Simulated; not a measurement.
# KNi2In9, a composed functional +U: a self-consistent calculation at fixed positions

Program: an electronic-structure code (development build), plane waves with its own PAW datasets. The cell is strained, with displaced atoms. It was generated, and needn't be a real material.

## Input

Lengths are in Å, energies in eV and positions fractional. Keys for the starting density, mixing and convergence are left out.

```yaml
crystal:
  lattice:
    - [4.443536, 7.63438, -0.025299]
    - [-4.285546, 7.543164, -0.138246]
    - [0.054447, -0.045517, 4.254903]
  atoms:
    - { symbol: K, position: [0.986425, 0.984283, 0.042598] }
    - { symbol: Ni, position: [0.36621, 0.321272, 0.024259] }
    - { symbol: Ni, position: [0.642768, 0.674276, 0.99] }
    - { symbol: In, position: [0.215254, 0.17895, 0.507173] }
    - { symbol: In, position: [0.785203, 0.431501, 0.490651] }
    - { symbol: In, position: [0.579062, 0.219536, 0.416228] }
    - { symbol: In, position: [0.781067, 0.788425, 0.505066] }
    - { symbol: In, position: [0.216496, 0.580111, 0.46969] }
    - { symbol: In, position: [0.443799, 0.749353, 0.466327] }
    - { symbol: In, position: [0.96906, 0.488889, 0.043883] }
    - { symbol: In, position: [0.489604, 0.526943, 0.987427] }
    - { symbol: In, position: [0.506011, 0.973535, 0.045677] }
kpoints:
  mp_grid: { grid: [3, 3, 4], shift: [0.0, 0.0, 0.5] }
magnetization:
  spin_polarized: false
scf:
  occupations: { method: fermi_dirac }
  lower_state_search: "off"
hamiltonian:
  pseudopotentials: { kind: paw }
  xc: { exchange: { pbe: 0.44, rpbe: 0.56 }, correlation: lyp }
  hubbard:
    projectors: all-electron-ortho-atomic
    sites: [{ species: Ni, l: d, u_eff: 1.49 }]
basis:
  ecutwfc: 420
```

## Result

- Free energy: -63614.8913 eV per cell, -5301.2409 eV per atom (its zero depends on the PAW datasets)
- Energy extrapolated to zero smearing: -63614.8188 eV per cell
- Valence electrons: 162
- k-points at the start of the run: 18
- Spin: not polarised

Electrons near each atom are the smooth valence density's integral over a sphere (radii in Å: K 1.40, Ni 1.38, In 1.40). The spheres may overlap, only waves up to 11 Å⁻¹ are summed, and the values aren't ionic charges.

| Atom | Electrons |
|---|---|
| K 1 | 7.84 |
| Ni 2 | 17.73 |
| Ni 3 | 18.25 |
| In 4 | 11.43 |
| In 5 | 11.60 |
| In 6 | 11.58 |
| In 7 | 11.53 |
| In 8 | 11.49 |
| In 9 | 11.72 |
| In 10 | 11.59 |
| In 11 | 11.82 |
| In 12 | 11.74 |

Eigenvalues of the Hubbard occupation matrices (for one spin):

- Ni 2 3d: 0.88 0.89 0.91 0.92 0.93
- Ni 3 3d: 0.90 0.90 0.91 0.92 0.92

Long-wave Fourier components of the smooth valence density, as its integral over the cell times exp(-iG·r), in electrons:

| h k l | d, Å | Re | Im |
|---|---|---|---|
| 1 0 0 | 7.634 | -37.7 | 4.81 |
| 1 1 0 | 7.586 | -23.5 | -6.43 |
| 0 1 0 | 7.495 | -30.0 | 5.43 |
| 2 1 0 | 4.417 | 20.2 | -4.61 |
| 1 -1 0 | 4.363 | 24.5 | 1.17 |
| 1 2 0 | 4.336 | 19.1 | 4.85 |
| 0 0 1 | 4.253 | 9.07 | -16.2 |
| 2 0 0 | 3.817 | 6.06 | 3.30 |
| 2 2 0 | 3.793 | -11.9 | 10.2 |
| 0 1 -1 | 3.753 | -3.71 | 0.96 |
| 0 2 0 | 3.748 | -6.80 | -5.16 |
| 1 1 -1 | 3.745 | -15.0 | -1.64 |
| 1 0 1 | 3.734 | -16.4 | 5.89 |
| 1 0 -1 | 3.697 | -13.9 | -2.45 |

This state isn't known to be the ground state.
